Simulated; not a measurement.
# Au2Sn2Yb2, r2SCAN: a self-consistent calculation at fixed positions

Program: an electronic-structure code (development build), plane waves with its own PAW datasets. The cell is a known structure type with other elements put in, then strained and with its atoms displaced. It was generated, and needn't be a real material.

## Input

Lengths are in Å, energies in eV and positions fractional. Keys for the starting density, mixing and convergence are left out.

```yaml
crystal:
  lattice:
    - [-2.23961, 3.495744, 4.089109]
    - [4.4537, 0.0108, -0.024643]
    - [2.256638, 3.594384, -4.169317]
  atoms:
    - { symbol: Au, position: [0.876897, 0.678597, 0.493527] }
    - { symbol: Au, position: [0.379337, 0.698669, 0.059178] }
    - { symbol: Sn, position: [0.302065, 0.875762, 0.333153] }
    - { symbol: Sn, position: [0.751917, 0.020695, 0.692612] }
    - { symbol: Yb, position: [0.332251, 0.288934, 0.696671] }
    - { symbol: Yb, position: [0.871798, 0.392513, 0.148498] }
kpoints:
  mp_grid: { grid: [4, 5, 4], shift: [0.5, 0.5, 0.0] }
magnetization:
  spin_polarized: false
scf:
  occupations: { method: cold, width: 0.0101 }
  lower_state_search: standard
hamiltonian:
  pseudopotentials: { kind: paw }
  xc: r2scan
basis:
  ecutwfc: 500
```

## Result

- Free energy: -66017.6384 eV per cell, -11002.9397 eV per atom (its zero depends on the PAW datasets)
- Energy extrapolated to zero smearing: -66017.6385 eV per cell
- Valence electrons: 114
- k-points at the start of the run: 40
- Spin: not polarised

Electrons near each atom are the smooth valence density's integral over a sphere (radii in Å: Au 1.40, Sn 1.40, Yb 1.40). The spheres may overlap, only waves up to 11 Å⁻¹ are summed, and the values aren't ionic charges.

| Atom | Electrons |
|---|---|
| Au 1 | 18.13 |
| Au 2 | 18.18 |
| Sn 3 | 12.81 |
| Sn 4 | 12.53 |
| Yb 5 | 22.20 |
| Yb 6 | 22.15 |

Long-wave Fourier components of the smooth valence density, as its integral over the cell times exp(-iG·r), in electrons:

| h k l | d, Å | Re | Im |
|---|---|---|---|
| 0 0 1 | 5.431 | -5.41 | -2.82 |
| 1 0 0 | 5.314 | 0.42 | -2.33 |
| 1 0 -1 | 4.116 | -13.3 | 8.64 |
| 1 -1 -1 | 3.934 | -16.2 | -16.3 |
| 0 1 0 | 3.900 | -12.9 | 2.02 |
| 0 1 1 | 3.779 | 8.04 | 8.12 |
| 1 -1 0 | 3.763 | -11.8 | -2.62 |
| 1 0 1 | 3.544 | -0.91 | -16.5 |
| 1 -1 -2 | 2.813 | -14.2 | -6.76 |
| 0 1 -1 | 2.781 | -26.0 | -13.4 |
| 2 -1 -1 | 2.774 | -4.93 | 7.22 |
| 1 1 0 | 2.755 | -8.97 | -5.44 |
| 0 0 2 | 2.715 | -7.53 | -29.2 |
| 2 0 0 | 2.657 | -20.7 | 53.7 |

This state isn't known to be the ground state.
